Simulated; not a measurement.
# Sb2Fe4S6, r2SCAN: a self-consistent calculation at fixed positions

Program: an electronic-structure code (development build), plane waves with its own PAW datasets. The cell is a known structure type with other elements put in, at an estimated volume. It was generated, and needn't be a real material.

## Input

Lengths are in Å, energies in eV and positions fractional. Keys for the starting density, mixing and convergence are left out.

```yaml
crystal:
  lattice:
    - [4.559674, 5.398518, 0.0]
    - [4.559674, -5.398518, 0.0]
    - [0.0, 0.0, -5.433658]
  atoms:
    - { symbol: Sb, position: [0.6609, 0.3391, 0.75] }
    - { symbol: Sb, position: [0.3391, 0.6609, 0.25] }
    - { symbol: Fe, position: [0.8518, 0.8518, 0.0] }
    - { symbol: Fe, position: [0.1482, 0.1482, 0.5] }
    - { symbol: Fe, position: [0.1482, 0.1482, 0.0] }
    - { symbol: Fe, position: [0.8518, 0.8518, 0.5] }
    - { symbol: S, position: [0.1212, 0.8788, 0.75] }
    - { symbol: S, position: [0.8788, 0.1212, 0.25] }
    - { symbol: S, position: [0.6018, 0.8364, 0.75] }
    - { symbol: S, position: [0.3982, 0.1636, 0.25] }
    - { symbol: S, position: [0.8364, 0.6018, 0.25] }
    - { symbol: S, position: [0.1636, 0.3982, 0.75] }
kpoints:
  mp_grid: { grid: [3, 3, 4], shift: [0.5, 0.5, 0.0] }
magnetization:
  spin_polarized: false
scf:
  occupations: { method: fermi_dirac }
  lower_state_search: "off"
hamiltonian:
  pseudopotentials: { kind: paw }
  xc: r2scan
basis:
  ecutwfc: 500
```

## Result

- Free energy: -36373.2966 eV per cell, -3031.1080 eV per atom (its zero depends on the PAW datasets)
- Energy extrapolated to zero smearing: -36373.0839 eV per cell
- Valence electrons: 130
- k-points at the start of the run: 12
- Spin: not polarised

Electrons near each atom are the smooth valence density's integral over a sphere (radii in Å: Sb 1.40, Fe 1.40, S 1.32). The spheres may overlap, only waves up to 11 Å⁻¹ are summed, and the values aren't ionic charges.

| Atom | Electrons |
|---|---|
| Sb 1 | 12.66 |
| Sb 2 | 12.66 |
| Fe 3 | 15.97 |
| Fe 4 | 15.97 |
| Fe 5 | 15.97 |
| Fe 6 | 15.97 |
| S 7 | 5.40 |
| S 8 | 5.40 |
| S 9 | 5.27 |
| S 10 | 5.27 |
| S 11 | 5.27 |
| S 12 | 5.27 |

Long-wave Fourier components of the smooth valence density, as its integral over the cell times exp(-iG·r), in electrons:

| h k l | d, Å | Re | Im |
|---|---|---|---|
| 1 0 0 | 6.967 | 25.9 | 0.00 |
| 0 1 0 | 6.967 | 25.9 | 0.00 |
| 1 -1 0 | 5.399 | 48.3 | 0.00 |
| 1 1 0 | 4.560 | -0.05 | 0.00 |
| 0 1 1 | 4.285 | 11.2 | 0.00 |
| 0 1 -1 | 4.285 | -11.2 | 0.00 |
| 1 0 1 | 4.285 | -11.2 | 0.00 |
| 1 0 -1 | 4.285 | 11.2 | 0.00 |
| 1 -1 1 | 3.830 | 11.5 | 0.00 |
| 1 -1 -1 | 3.830 | -11.5 | 0.00 |
| 2 0 0 | 3.483 | -23.5 | 0.00 |
| 0 2 0 | 3.483 | -23.5 | 0.00 |
| 2 -1 0 | 3.348 | 45.1 | 0.00 |
| 1 -2 0 | 3.348 | 45.1 | 0.00 |

This state isn't known to be the ground state.
